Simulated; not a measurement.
# Pd3SbAs4S4, PBE: a self-consistent calculation at fixed positions

Program: an electronic-structure code (development build), plane waves with its own PAW datasets. The cell is a crystal's, with a point defect. It was generated, and needn't be a real material.

## Input

Lengths are in Å, energies in eV and positions fractional. Keys for the starting density, mixing and convergence are left out.

```yaml
crystal:
  lattice:
    - [6.325749, -0.089469, 0.016823]
    - [-0.089469, 6.042188, -0.048646]
    - [0.016823, -0.048646, 6.063661]
  atoms:
    - { symbol: Pd, position: [0.022473, 0.988452, 0.9435] }
    - { symbol: Sb, position: [0.491415, 0.992889, 0.475632] }
    - { symbol: Pd, position: [0.571619, 0.476605, 0.986685] }
    - { symbol: Pd, position: [0.020973, 0.469522, 0.459038] }
    - { symbol: As, position: [0.570674, 0.627385, 0.632351] }
    - { symbol: As, position: [0.899318, 0.374889, 0.091908] }
    - { symbol: As, position: [0.127312, 0.91202, 0.364522] }
    - { symbol: As, position: [0.413087, 0.153211, 0.875053] }
    - { symbol: S, position: [0.423191, 0.424003, 0.382746] }
    - { symbol: S, position: [0.068502, 0.670201, 0.897293] }
    - { symbol: S, position: [0.893391, 0.103118, 0.571719] }
    - { symbol: S, position: [0.609287, 0.849497, 0.072367] }
kpoints:
  mp_grid: { grid: [3, 3, 3], shift: [0.0, 0.0, 0.5] }
magnetization:
  spin_polarized: false
scf:
  occupations: { method: fermi_dirac }
  lower_state_search: "off"
hamiltonian:
  pseudopotentials: { kind: paw }
  xc: pbe
basis:
  ecutwfc: 420
```

## Result

- Free energy: -50433.9247 eV per cell, -4202.8271 eV per atom (its zero depends on the PAW datasets)
- Energy extrapolated to zero smearing: -50433.8339 eV per cell
- Valence electrons: 153
- k-points at the start of the run: 14
- Spin: not polarised

Electrons near each atom are the smooth valence density's integral over a sphere (radii in Å: Pd 1.40, Sb 1.40, As 1.40, S 1.32). The spheres may overlap, only waves up to 11 Å⁻¹ are summed, and the values aren't ionic charges.

| Atom | Electrons |
|---|---|
| Pd 1 | 17.69 |
| Sb 2 | 13.30 |
| Pd 3 | 17.79 |
| Pd 4 | 17.21 |
| As 5 | 14.37 |
| As 6 | 14.23 |
| As 7 | 14.14 |
| As 8 | 14.12 |
| S 9 | 5.44 |
| S 10 | 5.77 |
| S 11 | 5.40 |
| S 12 | 5.32 |

Long-wave Fourier components of the smooth valence density, as its integral over the cell times exp(-iG·r), in electrons:

| h k l | d, Å | Re | Im |
|---|---|---|---|
| 1 0 0 | 6.324 | 1.37 | 0.87 |
| 0 0 1 | 6.063 | 5.98 | 2.49 |
| 0 1 0 | 6.040 | -2.59 | -4.36 |
| 1 -1 0 | 4.432 | 4.33 | -19.1 |
| 1 0 1 | 4.388 | -2.34 | -7.19 |
| 1 0 -1 | 4.365 | 2.94 | 28.4 |
| 0 1 -1 | 4.314 | -0.12 | -16.7 |
| 1 1 0 | 4.306 | 7.35 | -22.2 |
| 0 1 1 | 4.245 | -2.07 | -11.0 |
| 1 -1 1 | 3.604 | 23.1 | 0.57 |
| 1 -1 -1 | 3.552 | 19.5 | -34.9 |
| 1 1 -1 | 3.524 | 25.3 | -0.47 |
| 1 1 1 | 3.498 | 17.9 | -0.13 |
| 2 0 0 | 3.162 | 58.5 | -14.2 |

This state isn't known to be the ground state.
